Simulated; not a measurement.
# Na2Ir2O6, HSE06: a self-consistent calculation at fixed positions

Program: an electronic-structure code (development build), plane waves with its own PAW datasets. The cell is a known structure type with other elements put in, at an estimated volume, with no exact symmetry. It was generated, and needn't be a real material.

## Input

Lengths are in Å, energies in eV and positions fractional. Keys for the starting density, mixing and convergence are left out.

```yaml
crystal:
  lattice:
    - [4.128583, 0.0, 0.0]
    - [-1.473761, 4.989385, 0.0]
    - [-0.004241, -0.036402, 6.546543]
  atoms:
    - { symbol: Na, position: [0.9215, 0.00166, 0.7947] }
    - { symbol: Na, position: [0.92336, 0.00331, 0.30214] }
    - { symbol: Ir, position: [0.5795, 0.30618, 0.04906] }
    - { symbol: Ir, position: [0.6394, 0.40551, 0.55046] }
    - { symbol: O, position: [0.95295, 0.26784, 0.04899] }
    - { symbol: O, position: [0.9294, 0.25243, 0.5498] }
    - { symbol: O, position: [0.7595, 0.60987, 0.36341] }
    - { symbol: O, position: [0.43523, 0.10617, 0.85905] }
    - { symbol: O, position: [0.43736, 0.10889, 0.23935] }
    - { symbol: O, position: [0.75513, 0.60479, 0.74305] }
kpoints:
  mp_grid: { grid: [3, 2, 2], shift: [0, 0, 0] }
magnetization:
  spin_polarized: false
scf:
  occupations: { method: gaussian, width: 0.186 }
hamiltonian:
  pseudopotentials: { kind: paw }
  xc: hse06
basis:
  ecutwfc: 420
```

## Result

The hybrid ran on the mesh above. Its free energy and density were then corrected to a 5×4×3 mesh, by adding the change that a PBE run showed between the two meshes.

- Free energy: -30231.7248 eV per cell, -3023.1725 eV per atom (its zero depends on the PAW datasets)
- Valence electrons: 88
- k-points at the start of the run: 8
- Spin: not polarised

Electrons near each atom are the smooth valence density's integral over a sphere (radii in Å: Na 1.40, Ir 1.40, O 0.95). The spheres may overlap, only waves up to 11 Å⁻¹ are summed, and the values aren't ionic charges.

| Atom | Electrons |
|---|---|
| Na 1 | 9.00 |
| Na 2 | 9.00 |
| Ir 3 | 18.59 |
| Ir 4 | 18.64 |
| O 5 | 6.07 |
| O 6 | 6.05 |
| O 7 | 6.03 |
| O 8 | 6.05 |
| O 9 | 6.04 |
| O 10 | 6.03 |

Long-wave Fourier components of the smooth valence density, as its integral over the cell times exp(-iG·r), in electrons:

| h k l | d, Å | Re | Im |
|---|---|---|---|
| 0 0 1 | 6.546 | -0.29 | 0.38 |
| 0 1 0 | 4.989 | -0.82 | -31.2 |
| 0 1 -1 | 3.979 | 12.9 | -5.18 |
| 1 0 0 | 3.959 | -4.59 | 31.6 |
| 0 1 1 | 3.958 | 7.40 | -12.1 |
| 1 -1 0 | 3.645 | 9.02 | -23.3 |
| 1 0 -1 | 3.391 | -2.96 | -10.1 |
| 1 0 1 | 3.385 | -8.71 | -6.66 |
| 0 0 2 | 3.273 | 2.43 | -1.66 |
| 1 -1 1 | 3.187 | -5.95 | 1.69 |
| 1 -1 -1 | 3.182 | -6.07 | -2.14 |
| 1 1 0 | 2.746 | 15.3 | -2.79 |
| 0 1 -2 | 2.744 | -6.76 | -31.2 |
| 0 1 2 | 2.730 | -32.3 | -3.66 |

This state isn't known to be the ground state.
